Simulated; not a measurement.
# Rb2Cl6V2, BLYP: a self-consistent calculation at fixed positions

Program: an electronic-structure code (development build), plane waves with its own PAW datasets. The cell is a slab in vacuum. It was generated, and needn't be a real material.

## Input

Lengths are in Å, energies in eV and positions fractional. Keys for the starting density, mixing and convergence are left out.

```yaml
crystal:
  lattice:
    - [5.768213, 0.0, 0.0]
    - [-0.067631, -6.864861, 0.0]
    - [0.0, 0.0, 20.8570693]
  atoms:
    - { symbol: Rb, position: [0.740023, 0.296458, 0.59246432] }
    - { symbol: Rb, position: [0.281029, 0.220106, 0.41356355] }
    - { symbol: Cl, position: [0.273424, 0.002992, 0.53467812] }
    - { symbol: Cl, position: [0.750304, 0.986014, 0.46135225] }
    - { symbol: Cl, position: [0.225982, 0.764301, 0.40753568] }
    - { symbol: Cl, position: [0.771423, 0.553554, 0.4552555] }
    - { symbol: Cl, position: [0.27216, 0.560254, 0.54245109] }
    - { symbol: Cl, position: [0.775377, 0.743936, 0.58912022] }
    - { symbol: V, position: [0.001204, 0.80223, 0.51123744] }
    - { symbol: V, position: [0.503567, 0.777539, 0.49821106] }
kpoints:
  mp_grid: { grid: [3, 3, 1], shift: [0.5, 0.0, 0.0] }
magnetization:
  spin_polarized: false
scf:
  occupations: { method: methfessel_paxton, width: 0.1176 }
  lower_state_search: "off"
hamiltonian:
  pseudopotentials: { kind: paw }
  xc: blyp
efield:
  axis: 3
  dipole_correction: true
basis:
  ecutwfc: 420
```

## Result

- Free energy: -18914.9656 eV per cell, -1891.4966 eV per atom (its zero depends on the PAW datasets)
- Energy extrapolated to zero smearing: -18914.9671 eV per cell
- Valence electrons: 86
- k-points at the start of the run: 5
- Spin: not polarised

Electrons near each atom are the smooth valence density's integral over a sphere (radii in Å: Rb 1.40, Cl 1.28, V 1.40). The spheres may overlap, only waves up to 11 Å⁻¹ are summed, and the values aren't ionic charges.

| Atom | Electrons |
|---|---|
| Rb 1 | 7.44 |
| Rb 2 | 7.46 |
| Cl 3 | 6.52 |
| Cl 4 | 6.49 |
| Cl 5 | 6.26 |
| Cl 6 | 6.31 |
| Cl 7 | 6.40 |
| Cl 8 | 6.41 |
| V 9 | 12.95 |
| V 10 | 12.86 |

Long-wave Fourier components of the smooth valence density, as its integral over the cell times exp(-iG·r), in electrons:

| h k l | d, Å | Re | Im |
|---|---|---|---|
| 0 0 1 | 20.857 | -79.0 | 0.61 |
| 0 0 2 | 10.428 | 60.7 | -1.11 |
| 0 0 3 | 6.952 | -37.8 | 1.46 |
| 0 1 0 | 6.865 | 6.09 | 25.7 |
| 0 1 1 | 6.521 | -6.51 | -27.4 |
| 0 1 -1 | 6.521 | -5.92 | -23.3 |
| 1 0 0 | 5.768 | -0.83 | 0.34 |
| 0 1 2 | 5.734 | 7.40 | 27.6 |
| 0 1 -2 | 5.734 | 5.65 | 21.1 |
| 1 0 1 | 5.559 | -6.71 | 0.56 |
| 1 0 -1 | 5.559 | 8.43 | -0.95 |
| 0 0 4 | 5.214 | 17.7 | -1.74 |
| 1 0 2 | 5.047 | 9.94 | -1.57 |
| 1 0 -2 | 5.047 | -11.8 | 1.24 |

This state isn't known to be the ground state.
